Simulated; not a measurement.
# NaBeGa3, r2SCAN: a self-consistent calculation at fixed positions

Program: an electronic-structure code (development build), plane waves with its own PAW datasets. The cell is a known structure type with other elements put in, at an estimated volume. It was generated, and needn't be a real material.

## Input

Lengths are in Å, energies in eV and positions fractional. Keys for the starting density, mixing and convergence are left out.

```yaml
crystal:
  lattice:
    - [3.8553, 0.0, 0.0]
    - [0.0, 3.8553, 0.0]
    - [0.0, 0.0, 3.8553]
  atoms:
    - { symbol: Na, position: [0.5, 0.5, 0.5] }
    - { symbol: Be, position: [0.0, 0.0, 0.0] }
    - { symbol: Ga, position: [0.0, 0.0, 0.5] }
    - { symbol: Ga, position: [0.5, 0.0, 0.0] }
    - { symbol: Ga, position: [0.0, 0.5, 0.0] }
kpoints:
  mp_grid: { grid: [5, 5, 5], shift: [0.5, 0.5, 0.5] }
magnetization:
  spin_polarized: false
scf:
  occupations: { method: methfessel_paxton, width: 0.1032 }
  lower_state_search: "off"
hamiltonian:
  pseudopotentials: { kind: paw }
  xc: r2scan
basis:
  ecutwfc: 500
```

## Result

- Free energy: -12946.8614 eV per cell, -2589.3723 eV per atom (its zero depends on the PAW datasets)
- Energy extrapolated to zero smearing: -12946.8611 eV per cell
- Valence electrons: 50
- k-points at the start of the run: 10
- Spin: not polarised

Electrons near each atom are the smooth valence density's integral over a sphere (radii in Å: Na 1.40, Be 1.31, Ga 1.40). The spheres may overlap, only waves up to 11 Å⁻¹ are summed, and the values aren't ionic charges.

| Atom | Electrons |
|---|---|
| Na 1 | 8.84 |
| Be 2 | 4.26 |
| Ga 3 | 12.80 |
| Ga 4 | 12.80 |
| Ga 5 | 12.80 |

Long-wave Fourier components of the smooth valence density, as its integral over the cell times exp(-iG·r), in electrons:

| h k l | d, Å | Re | Im |
|---|---|---|---|
| 0 0 1 | 3.855 | 4.07 | 0.00 |
| 0 1 0 | 3.855 | 4.07 | 0.00 |
| 1 0 0 | 3.855 | 4.07 | 0.00 |
| 0 1 1 | 2.726 | -1.69 | 0.00 |
| 0 1 -1 | 2.726 | -1.69 | 0.00 |
| 1 0 1 | 2.726 | -1.69 | 0.00 |
| 1 0 -1 | 2.726 | -1.69 | 0.00 |
| 1 1 0 | 2.726 | -1.69 | 0.00 |
| 1 -1 0 | 2.726 | -1.69 | 0.00 |
| 1 1 1 | 2.226 | -27.9 | 0.00 |
| 1 1 -1 | 2.226 | -27.9 | 0.00 |
| 1 -1 1 | 2.226 | -27.9 | 0.00 |
| 1 -1 -1 | 2.226 | -27.9 | 0.00 |
| 0 0 2 | 1.928 | 25.3 | 0.00 |

This state isn't known to be the ground state.
